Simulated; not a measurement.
# Ag2Sb2Mg2, a composed functional: a self-consistent calculation at fixed positions

Program: an electronic-structure code (development build), plane waves with its own PAW datasets. The cell is a known structure type with other elements put in, at an estimated volume. It was generated, and needn't be a real material.

## Input

Lengths are in Å, energies in eV and positions fractional. Keys for the starting density, mixing and convergence are left out.

```yaml
crystal:
  lattice:
    - [2.219748, 3.844713, 0.0]
    - [-2.219748, 3.844713, 0.0]
    - [0.0, 0.0, 7.954174]
  atoms:
    - { symbol: Ag, position: [0.0, 0.0, 0.0] }
    - { symbol: Ag, position: [0.0, 0.0, 0.5] }
    - { symbol: Sb, position: [0.3333, 0.3334, 0.75] }
    - { symbol: Sb, position: [0.6666, 0.6667, 0.25] }
    - { symbol: Mg, position: [0.3333, 0.3334, 0.25] }
    - { symbol: Mg, position: [0.6666, 0.6667, 0.75] }
kpoints:
  mp_grid: { grid: [3, 3, 1], shift: [0, 0, 0] }
magnetization:
  spin_polarized: false
scf:
  occupations: { method: fermi_dirac }
hamiltonian:
  pseudopotentials: { kind: paw }
  xc: { preset: r2scan0, exx: 0.261 }
basis:
  ecutwfc: 500
```

## Result

The hybrid ran on the mesh above. Its free energy and density were then corrected to a 5×5×3 mesh, by adding the change that an r2SCAN run showed between the two meshes.

- Free energy: -32056.9830 eV per cell, -5342.8305 eV per atom (its zero depends on the PAW datasets)
- Valence electrons: 88
- k-points at the start of the run: 4
- Spin: not polarised

Electrons near each atom are the smooth valence density's integral over a sphere (radii in Å: Ag 1.40, Sb 1.40, Mg 1.40). The spheres may overlap, only waves up to 11 Å⁻¹ are summed, and the values aren't ionic charges.

| Atom | Electrons |
|---|---|
| Ag 1 | 17.88 |
| Ag 2 | 17.88 |
| Sb 3 | 13.40 |
| Sb 4 | 13.40 |
| Mg 5 | 9.18 |
| Mg 6 | 9.18 |

Long-wave Fourier components of the smooth valence density, as the integral over the cell of the density times exp(-iG·r), in electrons:

| h k l | d, Å | Re | Im |
|---|---|---|---|
| 0 0 2 | 3.977 | -8.04 | 0.00 |
| 0 1 0 | 3.845 | 10.8 | 0.01 |
| 1 0 0 | 3.845 | 10.8 | -0.01 |
| 1 1 0 | 3.845 | 10.8 | 0.00 |
| 0 1 1 | 3.462 | 4.37 | 0.00 |
| 0 1 -1 | 3.462 | -4.37 | 0.00 |
| 1 0 1 | 3.462 | 4.37 | 0.00 |
| 1 0 -1 | 3.462 | -4.37 | 0.00 |
| 1 1 1 | 3.462 | -4.37 | 0.00 |
| 1 1 -1 | 3.462 | 4.37 | 0.00 |
| 0 1 2 | 2.764 | 39.0 | 0.00 |
| 0 1 -2 | 2.764 | 39.0 | 0.00 |
| 1 0 2 | 2.764 | 39.0 | 0.00 |
| 1 0 -2 | 2.764 | 39.0 | 0.00 |

This state isn't known to be the ground state.
